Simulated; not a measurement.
# FeSr7O8, PBE +U: a self-consistent calculation at fixed positions

Program: an electronic-structure code (development build), plane waves with its own PAW datasets. The cell is a crystal's, with a point defect. It was generated, and needn't be a real material.

## Input

Lengths are in Å, energies in eV and positions fractional. Keys for the starting density, mixing and convergence are left out.

```yaml
crystal:
  lattice:
    - [0.0, 5.20889354, 5.20889354]
    - [5.20889354, 0.0, 5.20889354]
    - [5.20889354, 5.20889354, 0.0]
  atoms:
    - { symbol: Fe, position: [0.0, 0.0, 0.0], spin: 4.0 }
    - { symbol: Sr, position: [0.0, 0.0, 0.5] }
    - { symbol: Sr, position: [0.0, 0.5, 0.0] }
    - { symbol: Sr, position: [0.0, 0.5, 0.5] }
    - { symbol: Sr, position: [0.5, 0.0, 0.0] }
    - { symbol: Sr, position: [0.5, 0.0, 0.5] }
    - { symbol: Sr, position: [0.5, 0.5, 0.0] }
    - { symbol: Sr, position: [0.5, 0.5, 0.5] }
    - { symbol: O, position: [0.25, 0.25, 0.25] }
    - { symbol: O, position: [0.25, 0.25, 0.75] }
    - { symbol: O, position: [0.25, 0.75, 0.25] }
    - { symbol: O, position: [0.25, 0.75, 0.75] }
    - { symbol: O, position: [0.75, 0.25, 0.25] }
    - { symbol: O, position: [0.75, 0.25, 0.75] }
    - { symbol: O, position: [0.75, 0.75, 0.25] }
    - { symbol: O, position: [0.75, 0.75, 0.75] }
kpoints:
  mp_grid: { grid: [3, 3, 3], shift: [0.0, 0.0, 0.0] }
magnetization:
  spin_polarized: true
scf:
  occupations: { method: fermi_dirac }
hamiltonian:
  pseudopotentials: { kind: paw }
  xc: pbe
  hubbard:
    projectors: all-electron-ortho-atomic
    sites: [{ species: Fe, l: d, u_eff: 5.86 }]
basis:
  ecutwfc: 420
total_charge: 2
```

## Result

- Free energy: -33861.1504 eV per cell, -2116.3219 eV per atom (its zero depends on the PAW datasets)
- Energy extrapolated to zero smearing: -33860.9327 eV per cell
- Valence electrons: 132
- k-points at the start of the run: 14 (the crystal's symmetry wasn't imposed)
- Spin: collinear
- Total spin moment of the cell: about 2.3 μB

Electrons near each atom are the smooth valence density's integral over a sphere (radii in Å: Fe 1.40, Sr 1.40, O 0.95). The spheres may overlap, only waves up to 11 Å⁻¹ are summed, and the values aren't ionic charges. The spin moments are the program's own, from other spheres that don't overlap.

| Atom | Electrons | Spin moment, μB |
|---|---|---|
| Fe 1 | 14.44 | 3.76 |
| Sr 2 | 8.07 | 0.00 |
| Sr 3 | 8.07 | 0.00 |
| Sr 4 | 8.07 | 0.00 |
| Sr 5 | 8.07 | 0.00 |
| Sr 6 | 8.07 | 0.00 |
| Sr 7 | 8.07 | 0.00 |
| Sr 8 | 8.06 | 0.00 |
| O 9 | 5.54 | -0.20 |
| O 10 | 5.51 | -0.21 |
| O 11 | 5.51 | -0.21 |
| O 12 | 5.52 | -0.17 |
| O 13 | 5.52 | -0.17 |
| O 14 | 5.51 | -0.21 |
| O 15 | 5.51 | -0.21 |
| O 16 | 5.54 | -0.20 |

Eigenvalues of the Hubbard occupation matrices (spin up; spin down):

- Fe 1 3d: 0.99 0.99 1.00 1.00 1.00; 0.01 0.01 0.04 0.06 0.99

Long-wave Fourier components of the smooth valence density, as its integral over the cell times exp(-iG·r), in electrons:

| h k l | d, Å | Re | Im |
|---|---|---|---|
| 0 0 1 | 6.015 | 6.43 | 0.00 |
| 0 1 0 | 6.015 | 6.43 | 0.00 |
| 1 0 0 | 6.015 | 6.43 | 0.00 |
| 1 1 1 | 6.015 | 6.43 | 0.00 |
| 0 1 1 | 5.209 | 6.41 | 0.00 |
| 1 0 1 | 5.209 | 6.38 | 0.00 |
| 1 1 0 | 5.209 | 6.38 | 0.00 |
| 0 1 -1 | 3.683 | 6.53 | 0.00 |
| 1 0 -1 | 3.683 | 6.55 | 0.00 |
| 1 1 2 | 3.683 | 6.55 | 0.00 |
| 1 2 1 | 3.683 | 6.55 | 0.00 |
| 1 -1 0 | 3.683 | 6.55 | 0.00 |
| 2 1 1 | 3.683 | 6.53 | 0.00 |
| 0 1 2 | 3.141 | 6.59 | 0.00 |

This state isn't known to be the ground state.
